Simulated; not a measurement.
# Cs2FeSe6Na, PBE: a self-consistent calculation at fixed positions

Program: an electronic-structure code (development build), plane waves with its own PAW datasets. The cell is a known structure type with other elements put in, then strained and with its atoms displaced. It was generated, and needn't be a real material.

## Input

Lengths are in Å, energies in eV and positions fractional. Keys for the starting density, mixing and convergence are left out.

```yaml
crystal:
  lattice:
    - [-0.017425, 5.112019, 5.096479]
    - [5.127107, -0.005914, 5.084968]
    - [5.098267, 5.071668, 0.022926]
  atoms:
    - { symbol: Cs, position: [0.742445, 0.73526, 0.798501] }
    - { symbol: Cs, position: [0.251481, 0.265759, 0.238603] }
    - { symbol: Fe, position: [0.062856, 0.978867, 0.970221] }
    - { symbol: Se, position: [0.724594, 0.821391, 0.244022] }
    - { symbol: Se, position: [0.237614, 0.184189, 0.762592] }
    - { symbol: Se, position: [0.226949, 0.739318, 0.812512] }
    - { symbol: Se, position: [0.721494, 0.317482, 0.186158] }
    - { symbol: Se, position: [0.760167, 0.238841, 0.769724] }
    - { symbol: Se, position: [0.28158, 0.790682, 0.191416] }
    - { symbol: Na, position: [0.500322, 0.515147, 0.515417] }
kpoints:
  mp_grid: { grid: [3, 3, 3], shift: [0.5, 0.0, 0.5] }
magnetization:
  spin_polarized: false
scf:
  occupations: { method: fermi_dirac }
  lower_state_search: "off"
hamiltonian:
  pseudopotentials: { kind: paw }
  xc: pbe
basis:
  ecutwfc: 420
```

## Result

- Free energy: -50123.4687 eV per cell, -5012.3469 eV per atom (its zero depends on the PAW datasets)
- Energy extrapolated to zero smearing: -50123.2717 eV per cell
- Valence electrons: 139
- k-points at the start of the run: 14
- Spin: not polarised

Electrons near each atom are the smooth valence density's integral over a sphere (radii in Å: Cs 1.40, Fe 1.40, Se 1.40, Na 1.40). The spheres may overlap, only waves up to 11 Å⁻¹ are summed, and the values aren't ionic charges.

| Atom | Electrons |
|---|---|
| Cs 1 | 6.76 |
| Cs 2 | 6.73 |
| Fe 3 | 16.79 |
| Se 4 | 14.80 |
| Se 5 | 15.40 |
| Se 6 | 15.18 |
| Se 7 | 14.79 |
| Se 8 | 14.82 |
| Se 9 | 15.00 |
| Na 10 | 8.48 |

Long-wave Fourier components of the smooth valence density, as its integral over the cell times exp(-iG·r), in electrons:

| h k l | d, Å | Re | Im |
|---|---|---|---|
| 1 0 0 | 5.914 | 1.34 | -5.39 |
| 0 1 0 | 5.896 | 14.8 | 3.34 |
| 1 1 1 | 5.887 | 20.2 | 1.23 |
| 0 0 1 | 5.852 | 28.2 | 3.92 |
| 0 1 1 | 5.121 | 35.5 | 8.88 |
| 1 0 1 | 5.095 | 34.8 | 4.57 |
| 1 1 0 | 5.079 | 37.2 | -13.6 |
| 1 -1 0 | 3.628 | 1.27 | -9.50 |
| 1 2 1 | 3.610 | 9.74 | -3.32 |
| 2 1 1 | 3.609 | 3.57 | -3.27 |
| 1 0 -1 | 3.602 | 1.59 | -17.8 |
| 1 1 2 | 3.595 | 6.29 | -1.21 |
| 0 1 -1 | 3.585 | 3.34 | 1.33 |
| 0 2 1 | 3.092 | 23.6 | 5.33 |

This state isn't known to be the ground state.
